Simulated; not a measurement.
# LaFeGe3, r2SCAN: a self-consistent calculation at fixed positions

Program: an electronic-structure code (development build), plane waves with its own PAW datasets. The cell matches entry 2204979 of the Crystallography Open Database, at 1.022 times its volume per atom.

## Input

Lengths are in Å, energies in eV and positions fractional. Keys for the starting density, mixing and convergence are left out.

```yaml
crystal:
  lattice:
    - [0.0, 4.398154, 0.0]
    - [4.398154, 0.0, 0.0]
    - [2.199077, 2.199077, -5.023022]
  atoms:
    - { symbol: La, position: [0.0, 0.0, 0.0] }
    - { symbol: Fe, position: [0.6636, 0.6636, 0.6728] }
    - { symbol: Ge, position: [0.43307, 0.43307, 0.13386] }
    - { symbol: Ge, position: [0.75686, 0.25686, 0.48628] }
    - { symbol: Ge, position: [0.25686, 0.75686, 0.48628] }
kpoints:
  mp_grid: { grid: [5, 5, 4], shift: [0.5, 0.5, 0.0] }
magnetization:
  spin_polarized: false
scf:
  occupations: { method: gaussian, width: 0.1319 }
  lower_state_search: "off"
hamiltonian:
  pseudopotentials: { kind: paw }
  xc: r2scan
basis:
  ecutwfc: 500
```

## Result

- Free energy: -23661.3605 eV per cell, -4732.2721 eV per atom (its zero depends on the PAW datasets)
- Energy extrapolated to zero smearing: -23661.3478 eV per cell
- Valence electrons: 69
- k-points at the start of the run: 33
- Spin: not polarised

Electrons near each atom are the smooth valence density's integral over a sphere (radii in Å: La 1.40, Fe 1.40, Ge 1.40). The spheres may overlap, only waves up to 11 Å⁻¹ are summed, and the values aren't ionic charges.

| Atom | Electrons |
|---|---|
| La 1 | 8.20 |
| Fe 2 | 16.01 |
| Ge 3 | 13.04 |
| Ge 4 | 13.07 |
| Ge 5 | 13.07 |

Long-wave Fourier components of the smooth valence density, as its integral over the cell times exp(-iG·r), in electrons:

| h k l | d, Å | Re | Im |
|---|---|---|---|
| 0 0 1 | 5.023 | -15.1 | 1.47 |
| 0 1 0 | 4.029 | -11.1 | 6.82 |
| 0 1 1 | 4.029 | -11.1 | -6.82 |
| 1 0 0 | 4.029 | -11.1 | 6.82 |
| 1 0 1 | 4.029 | -11.1 | -6.82 |
| 1 1 1 | 3.110 | 6.03 | 0.00 |
| 1 -1 0 | 3.110 | 6.02 | 0.00 |
| 0 1 2 | 2.664 | 11.0 | 7.98 |
| 0 1 -1 | 2.664 | 11.0 | -7.98 |
| 1 0 2 | 2.664 | 11.0 | 7.98 |
| 1 0 -1 | 2.664 | 11.0 | -7.98 |
| 1 1 0 | 2.644 | 22.0 | -4.22 |
| 1 1 2 | 2.644 | 22.0 | 4.22 |
| 1 -1 1 | 2.644 | 22.0 | 4.22 |

This state isn't known to be the ground state.
